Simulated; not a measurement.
# Cl2B2N2H10, BLYP: a self-consistent calculation at fixed positions

Program: an electronic-structure code (development build), plane waves with its own PAW datasets. The cell is strained, with displaced atoms. It was generated, and needn't be a real material.

## Input

Lengths are in Å, energies in eV and positions fractional. Keys for the starting density, mixing and convergence are left out.

```yaml
crystal:
  lattice:
    - [3.417807, 3.000987, -0.071653]
    - [3.425604, -3.009811, -0.018294]
    - [0.111263, 0.074695, -8.267122]
  atoms:
    - { symbol: Cl, position: [0.659189, 0.346796, 0.157316] }
    - { symbol: Cl, position: [0.342353, 0.656926, 0.651648] }
    - { symbol: B, position: [0.853223, 0.141055, 0.97417] }
    - { symbol: B, position: [0.147549, 0.857348, 0.47966] }
    - { symbol: "N", position: [0.105091, 0.897347, 0.044926] }
    - { symbol: "N", position: [0.893213, 0.105234, 0.546488] }
    - { symbol: H, position: [0.973391, 0.317898, 0.908065] }
    - { symbol: H, position: [0.027065, 0.683679, 0.405302] }
    - { symbol: H, position: [0.683699, 0.027958, 0.910993] }
    - { symbol: H, position: [0.312672, 0.971873, 0.407656] }
    - { symbol: H, position: [0.213045, 0.785218, 0.951286] }
    - { symbol: H, position: [0.789138, 0.212287, 0.451984] }
    - { symbol: H, position: [0.013752, 0.7433, 0.114655] }
    - { symbol: H, position: [0.990417, 0.254023, 0.616747] }
    - { symbol: H, position: [0.262022, 0.989694, 0.11803] }
    - { symbol: H, position: [0.739937, 0.010632, 0.615084] }
kpoints:
  mp_grid: { grid: [4, 4, 2], shift: [0.0, 0.5, 0.0] }
magnetization:
  spin_polarized: false
scf:
  occupations: { method: cold, width: 0.0523 }
  lower_state_search: "off"
hamiltonian:
  pseudopotentials: { kind: paw }
  xc: blyp
basis:
  ecutwfc: 420
```

## Result

- Free energy: -3418.6478 eV per cell, -213.6655 eV per atom (its zero depends on the PAW datasets)
- Energy extrapolated to zero smearing: -3418.6478 eV per cell
- Valence electrons: 40
- k-points at the start of the run: 16
- Spin: not polarised

Electrons near each atom are the smooth valence density's integral over a sphere (radii in Å: Cl 1.28, B 1.15, N 1.02, H 0.66). The spheres may overlap, only waves up to 11 Å⁻¹ are summed, and the values aren't ionic charges.

| Atom | Electrons |
|---|---|
| Cl 1 | 6.30 |
| Cl 2 | 6.32 |
| B 3 | 3.68 |
| B 4 | 3.73 |
| N 5 | 5.54 |
| N 6 | 5.57 |
| H 7 | 0.85 |
| H 8 | 0.81 |
| H 9 | 0.87 |
| H 10 | 0.88 |
| H 11 | 0.97 |
| H 12 | 0.95 |
| H 13 | 0.94 |
| H 14 | 0.90 |
| H 15 | 0.84 |
| H 16 | 0.95 |

Long-wave Fourier components of the smooth valence density, as its integral over the cell times exp(-iG·r), in electrons:

| h k l | d, Å | Re | Im |
|---|---|---|---|
| 0 0 1 | 8.264 | -0.18 | -0.04 |
| 0 1 0 | 4.522 | 6.18 | 0.04 |
| 1 0 0 | 4.509 | 6.19 | 0.03 |
| 0 0 2 | 4.132 | 9.83 | -11.2 |
| 1 0 1 | 4.011 | 3.24 | 2.08 |
| 0 1 1 | 3.974 | -2.99 | -1.71 |
| 0 1 -1 | 3.960 | 3.06 | -2.06 |
| 1 0 -1 | 3.907 | -2.93 | 1.82 |
| 1 1 0 | 3.421 | 19.4 | -0.15 |
| 1 1 1 | 3.191 | -0.29 | -0.04 |
| 1 1 -1 | 3.131 | 0.01 | -0.05 |
| 1 0 2 | 3.094 | 8.29 | 1.08 |
| 0 1 2 | 3.057 | 8.56 | 1.47 |
| 0 1 -2 | 3.044 | 8.31 | -1.06 |

This state isn't known to be the ground state.
